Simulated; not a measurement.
# Cu6Si3, a composed functional: a self-consistent calculation at fixed positions

Program: an electronic-structure code (development build), plane waves with its own PAW datasets. The cell is a crystal's, with a point defect. It was generated, and needn't be a real material.

## Input

Lengths are in Å, energies in eV and positions fractional. Keys for the starting density, mixing and convergence are left out.

```yaml
crystal:
  lattice:
    - [5.451877, 0.000753, 0.168455]
    - [0.000753, 5.538391, -0.044659]
    - [0.168455, -0.044659, 5.44405]
  atoms:
    - { symbol: Cu, position: [0.997231, 0.488328, 0.512303] }
    - { symbol: Cu, position: [0.999303, 0.503642, 0.014348] }
    - { symbol: Cu, position: [0.493411, 0.000608, 0.494094] }
    - { symbol: Cu, position: [0.006146, 0.015443, 0.518587] }
    - { symbol: Cu, position: [0.512381, 0.987966, 0.988944] }
    - { symbol: Cu, position: [0.503586, 0.495696, 0.005478] }
    - { symbol: Si, position: [0.259332, 0.245746, 0.274346] }
    - { symbol: Si, position: [0.251818, 0.766014, 0.734765] }
    - { symbol: Si, position: [0.770752, 0.74726, 0.264028] }
kpoints:
  mp_grid: { grid: [4, 3, 4], shift: [0.5, 0.0, 0.5] }
magnetization:
  spin_polarized: false
scf:
  occupations: { method: cold, width: 0.0966 }
  lower_state_search: "off"
hamiltonian:
  pseudopotentials: { kind: paw }
  xc: { exchange: { pbe: 0.71, rpbe: 0.29 }, correlation: pbesol }
basis:
  ecutwfc: 420
```

## Result

- Free energy: -41705.2660 eV per cell, -4633.9184 eV per atom (its zero depends on the PAW datasets)
- Energy extrapolated to zero smearing: -41705.2661 eV per cell
- Valence electrons: 126
- k-points at the start of the run: 24
- Spin: not polarised

Electrons near each atom are the smooth valence density's integral over a sphere (radii in Å: Cu 1.40, Si 1.40). The spheres may overlap, only waves up to 11 Å⁻¹ are summed, and the values aren't ionic charges.

| Atom | Electrons |
|---|---|
| Cu 1 | 18.61 |
| Cu 2 | 18.56 |
| Cu 3 | 18.75 |
| Cu 4 | 18.66 |
| Cu 5 | 18.47 |
| Cu 6 | 18.45 |
| Si 7 | 3.47 |
| Si 8 | 3.42 |
| Si 9 | 3.42 |

Long-wave Fourier components of the smooth valence density, as the integral over the cell of the density times exp(-iG·r), in electrons:

| h k l | d, Å | Re | Im |
|---|---|---|---|
| 0 1 0 | 5.538 | 0.23 | 0.97 |
| 1 0 0 | 5.444 | 0.21 | -2.03 |
| 0 0 1 | 5.436 | -0.85 | -0.95 |
| 1 0 1 | 3.971 | -30.2 | 4.55 |
| 0 1 -1 | 3.911 | -30.4 | 0.55 |
| 1 1 0 | 3.884 | -33.9 | -3.78 |
| 1 -1 0 | 3.880 | -30.0 | 1.69 |
| 0 1 1 | 3.848 | -33.5 | 7.17 |
| 1 0 -1 | 3.733 | -33.2 | 1.42 |
| 1 -1 1 | 3.244 | -0.49 | -2.64 |
| 1 1 1 | 3.210 | 1.05 | 8.88 |
| 1 1 -1 | 3.113 | -0.27 | 0.01 |
| 1 -1 -1 | 3.079 | 0.67 | 2.41 |
| 0 2 0 | 2.769 | 80.8 | 1.56 |

This state isn't known to be the ground state.
